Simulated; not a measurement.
# GeO6B3H3, PBE: a self-consistent calculation at fixed positions

Program: an electronic-structure code (development build), plane waves with its own PAW datasets. The cell is a known structure type with other elements put in, at an estimated volume. It was generated, and needn't be a real material.

## Input

Lengths are in Å, energies in eV and positions fractional. Keys for the starting density, mixing and convergence are left out.

```yaml
crystal:
  lattice:
    - [5.054996, 2.918499, 1.285364]
    - [-5.054996, 2.918499, 1.285364]
    - [0.0, -5.837007, 1.285364]
  atoms:
    - { symbol: Ge, position: [0.8458, 0.8457, 0.8458] }
    - { symbol: O, position: [0.9631, 0.5658, 0.9631] }
    - { symbol: O, position: [0.9631, 0.9631, 0.5658] }
    - { symbol: O, position: [0.5658, 0.9631, 0.9631] }
    - { symbol: O, position: [0.2575, 0.514, 0.2575] }
    - { symbol: O, position: [0.2575, 0.2575, 0.514] }
    - { symbol: O, position: [0.514, 0.2575, 0.2575] }
    - { symbol: B, position: [0.2319, 0.6942, 0.2319] }
    - { symbol: B, position: [0.2319, 0.2319, 0.6942] }
    - { symbol: B, position: [0.6942, 0.2319, 0.2319] }
    - { symbol: H, position: [0.468779, 0.984352, 0.468779] }
    - { symbol: H, position: [0.468779, 0.468779, 0.984351] }
    - { symbol: H, position: [0.984352, 0.468779, 0.468779] }
kpoints:
  mp_grid: { grid: [5, 5, 5], shift: [0.0, 0.0, 0.0] }
magnetization:
  spin_polarized: false
scf:
  occupations: { method: fermi_dirac }
  lower_state_search: "off"
hamiltonian:
  pseudopotentials: { kind: paw }
  xc: pbe
basis:
  ecutwfc: 420
```

## Result

- Free energy: -8203.7071 eV per cell, -631.0544 eV per atom (its zero depends on the PAW datasets)
- Energy extrapolated to zero smearing: -8203.6410 eV per cell
- Valence electrons: 62
- k-points at the start of the run: 39
- Spin: not polarised

Electrons near each atom are the smooth valence density's integral over a sphere (radii in Å: Ge 1.40, O 0.95, B 1.15, H 0.66). The spheres may overlap, only waves up to 11 Å⁻¹ are summed, and the values aren't ionic charges.

| Atom | Electrons |
|---|---|
| Ge 1 | 12.23 |
| O 2 | 5.89 |
| O 3 | 5.89 |
| O 4 | 5.89 |
| O 5 | 5.89 |
| O 6 | 5.89 |
| O 7 | 5.89 |
| B 8 | 6.58 |
| B 9 | 6.58 |
| B 10 | 6.58 |
| H 11 | 0.86 |
| H 12 | 0.86 |
| H 13 | 0.86 |

Long-wave Fourier components of the smooth valence density, as its integral over the cell times exp(-iG·r), in electrons:

| h k l | d, Å | Re | Im |
|---|---|---|---|
| 0 1 -1 | 5.055 | 10.6 | 0.01 |
| 1 -1 0 | 5.055 | 10.6 | -0.01 |
| 1 0 -1 | 5.055 | 10.6 | 0.00 |
| 1 0 0 | 3.529 | 4.47 | 1.40 |
| 0 0 1 | 3.529 | 4.47 | 1.40 |
| 0 1 0 | 3.529 | 4.47 | 1.40 |
| 1 -2 1 | 2.918 | -3.29 | -0.48 |
| 1 1 -2 | 2.918 | -3.29 | -0.47 |
| 2 -1 -1 | 2.918 | -3.29 | 0.47 |
| 1 -1 1 | 2.894 | -8.48 | 12.5 |
| 1 1 -1 | 2.894 | -8.48 | 12.5 |
| 1 -1 -1 | 2.894 | -8.48 | -12.5 |
| 0 2 -2 | 2.527 | 15.3 | 0.01 |
| 2 -2 0 | 2.527 | 15.3 | -0.01 |

This state isn't known to be the ground state.
